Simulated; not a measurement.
# Pd2Si2Th, PBE: a self-consistent calculation at fixed positions

Program: an electronic-structure code (development build), plane waves with its own PAW datasets. The cell matches entry 1539346 of the Crystallography Open Database, at 1.026 times its volume per atom.

## Input

Lengths are in Å, energies in eV and positions fractional. Keys for the starting density, mixing and convergence are left out.

```yaml
crystal:
  lattice:
    - [0.0, 4.22346, 0.0]
    - [4.22346, 0.0, 0.0]
    - [2.11173, 2.11173, -5.003191]
  atoms:
    - { symbol: Pd, position: [0.75, 0.25, 0.5] }
    - { symbol: Pd, position: [0.25, 0.75, 0.5] }
    - { symbol: Si, position: [0.375, 0.375, 0.25] }
    - { symbol: Si, position: [0.625, 0.625, 0.75] }
    - { symbol: Th, position: [0.0, 0.0, 0.0] }
kpoints:
  mp_grid: { grid: [5, 5, 4], shift: [0.0, 0.0, 0.5] }
magnetization:
  spin_polarized: false
scf:
  occupations: { method: fermi_dirac }
  lower_state_search: "off"
hamiltonian:
  pseudopotentials: { kind: paw }
  xc: pbe
basis:
  ecutwfc: 420
```

## Result

- Free energy: -28455.6412 eV per cell, -5691.1282 eV per atom (its zero depends on the PAW datasets)
- Energy extrapolated to zero smearing: -28455.5961 eV per cell
- Valence electrons: 56
- k-points at the start of the run: 30
- Spin: not polarised

Electrons near each atom are the smooth valence density's integral over a sphere (radii in Å: Pd 1.40, Si 1.40, Th 1.40). The spheres may overlap, only waves up to 11 Å⁻¹ are summed, and the values aren't ionic charges.

| Atom | Electrons |
|---|---|
| Pd 1 | 17.60 |
| Pd 2 | 17.60 |
| Si 3 | 3.67 |
| Si 4 | 3.67 |
| Th 5 | 8.49 |

Long-wave Fourier components of the smooth valence density, as its integral over the cell times exp(-iG·r), in electrons:

| h k l | d, Å | Re | Im |
|---|---|---|---|
| 0 0 1 | 5.003 | -22.8 | 0.00 |
| 0 1 0 | 3.891 | 3.15 | 0.00 |
| 0 1 1 | 3.891 | 3.15 | 0.00 |
| 1 0 0 | 3.891 | 3.15 | 0.00 |
| 1 0 1 | 3.891 | 3.15 | 0.00 |
| 1 1 1 | 2.986 | -17.4 | 0.00 |
| 1 -1 0 | 2.986 | -17.4 | 0.00 |
| 0 1 2 | 2.618 | 3.64 | 0.00 |
| 0 1 -1 | 2.618 | 3.64 | 0.00 |
| 1 0 2 | 2.618 | 3.64 | 0.00 |
| 1 0 -1 | 2.618 | 3.64 | 0.00 |
| 1 1 0 | 2.564 | 22.8 | 0.00 |
| 1 1 2 | 2.564 | 22.8 | 0.00 |
| 1 -1 1 | 2.564 | 22.8 | 0.00 |

This state isn't known to be the ground state.
